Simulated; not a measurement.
# EuSi, r2SCAN: a self-consistent calculation at fixed positions

Program: an electronic-structure code (development build), plane waves with its own PAW datasets. The cell is a known structure type with other elements put in, then strained and with its atoms displaced. It was generated, and needn't be a real material.

## Input

Lengths are in Å, energies in eV and positions fractional. Keys for the starting density, mixing and convergence are left out.

```yaml
crystal:
  lattice:
    - [-0.070458, 2.764531, 2.706816]
    - [2.802481, -0.030117, 2.666475]
    - [2.823245, 2.744954, -0.05088]
  atoms:
    - { symbol: Eu, position: [0.555211, 0.505343, 0.437882] }
    - { symbol: Si, position: [0.024852, 0.978655, 0.954771] }
kpoints:
  mp_grid: { grid: [6, 6, 6], shift: [0.0, 0.5, 0.5] }
magnetization:
  spin_polarized: false
scf:
  occupations: { method: methfessel_paxton, width: 0.1141 }
hamiltonian:
  pseudopotentials: { kind: paw }
  xc: r2scan
basis:
  ecutwfc: 500
```

## Result

- Free energy: -9411.9613 eV per cell, -4705.9807 eV per atom (its zero depends on the PAW datasets)
- Energy extrapolated to zero smearing: -9411.9612 eV per cell
- Valence electrons: 21
- k-points at the start of the run: 108
- Spin: not polarised

Electrons near each atom are the smooth valence density's integral over a sphere (radii in Å: Eu 1.40, Si 1.40). The spheres may overlap, only waves up to 11 Å⁻¹ are summed, and the values aren't ionic charges.

| Atom | Electrons |
|---|---|
| Eu 1 | 14.91 |
| Si 2 | 3.50 |

Long-wave Fourier components of the smooth valence density, as its integral over the cell times exp(-iG·r), in electrons:

| h k l | d, Å | Re | Im |
|---|---|---|---|
| 1 0 0 | 3.253 | -8.27 | 3.30 |
| 0 0 1 | 3.224 | -8.10 | -3.52 |
| 0 1 0 | 3.191 | -8.76 | 0.54 |
| 1 1 1 | 3.147 | -8.71 | 0.27 |
| 0 1 1 | 2.847 | 9.34 | 3.54 |
| 1 0 1 | 2.769 | 9.60 | 0.49 |
| 1 1 0 | 2.711 | 8.76 | -3.15 |
| 1 -1 0 | 2.003 | 5.52 | -1.79 |
| 1 0 -1 | 1.996 | 4.25 | -3.89 |
| 1 1 2 | 1.968 | 5.20 | 2.20 |
| 0 1 -1 | 1.942 | 4.97 | -2.27 |
| 2 1 1 | 1.933 | 5.10 | -1.82 |
| 1 2 1 | 1.932 | 5.46 | -0.14 |
| 1 -1 -1 | 1.728 | -3.52 | 2.97 |

This state isn't known to be the ground state.
